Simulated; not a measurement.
# Hg2Cs4S4, r2SCAN: a self-consistent calculation at fixed positions

Program: an electronic-structure code (development build), plane waves with its own PAW datasets. The cell is a known structure type with other elements put in, at an estimated volume. It was generated, and needn't be a real material.

## Input

Lengths are in Å, energies in eV and positions fractional. Keys for the starting density, mixing and convergence are left out.

```yaml
crystal:
  lattice:
    - [7.93723, 0.0, 0.0]
    - [0.0, 10.017615, 0.0]
    - [0.0, 0.0, 4.568642]
  atoms:
    - { symbol: Hg, position: [0.5, 0.5, 0.0] }
    - { symbol: Hg, position: [0.0, 0.0, 0.0] }
    - { symbol: Cs, position: [0.39222, 0.83311, 0.5] }
    - { symbol: Cs, position: [0.60778, 0.16689, 0.5] }
    - { symbol: Cs, position: [0.89222, 0.66689, 0.5] }
    - { symbol: Cs, position: [0.10778, 0.33311, 0.5] }
    - { symbol: S, position: [0.23025, 0.59445, 0.0] }
    - { symbol: S, position: [0.76975, 0.40555, 0.0] }
    - { symbol: S, position: [0.73025, 0.90555, 0.0] }
    - { symbol: S, position: [0.26975, 0.09445, 0.0] }
kpoints:
  mp_grid: { grid: [3, 2, 4], shift: [0.5, 0.5, 0.5] }
magnetization:
  spin_polarized: false
scf:
  occupations: { method: fermi_dirac }
  lower_state_search: "off"
hamiltonian:
  pseudopotentials: { kind: paw }
  xc: r2scan
basis:
  ecutwfc: 500
```

## Result

- Free energy: -54032.9109 eV per cell, -5403.2911 eV per atom (its zero depends on the PAW datasets)
- Energy extrapolated to zero smearing: -54032.9109 eV per cell
- Valence electrons: 100
- k-points at the start of the run: 4
- Spin: not polarised

Electrons near each atom are the smooth valence density's integral over a sphere (radii in Å: Hg 1.40, Cs 1.40, S 1.32). The spheres may overlap, only waves up to 11 Å⁻¹ are summed, and the values aren't ionic charges.

| Atom | Electrons |
|---|---|
| Hg 1 | 18.70 |
| Hg 2 | 18.70 |
| Cs 3 | 6.70 |
| Cs 4 | 6.70 |
| Cs 5 | 6.70 |
| Cs 6 | 6.70 |
| S 7 | 5.31 |
| S 8 | 5.31 |
| S 9 | 5.31 |
| S 10 | 5.31 |

Long-wave Fourier components of the smooth valence density, as its integral over the cell times exp(-iG·r), in electrons:

| h k l | d, Å | Re | Im |
|---|---|---|---|
| 1 1 0 | 6.221 | 22.6 | 0.00 |
| 1 -1 0 | 6.221 | 22.6 | 0.00 |
| 0 2 0 | 5.009 | 28.6 | 0.00 |
| 0 0 1 | 4.569 | 28.2 | 0.00 |
| 1 2 0 | 4.236 | -4.63 | 0.00 |
| 1 -2 0 | 4.236 | 4.63 | 0.00 |
| 2 0 0 | 3.969 | 18.4 | 0.00 |
| 2 1 0 | 3.690 | -12.6 | 0.00 |
| 2 -1 0 | 3.690 | 12.6 | 0.00 |
| 1 1 1 | 3.682 | 33.9 | 0.00 |
| 1 1 -1 | 3.682 | 33.9 | 0.00 |
| 1 -1 1 | 3.682 | 33.9 | 0.00 |
| 1 -1 -1 | 3.682 | 33.9 | 0.00 |
| 0 2 1 | 3.375 | 39.4 | 0.00 |

This state isn't known to be the ground state.
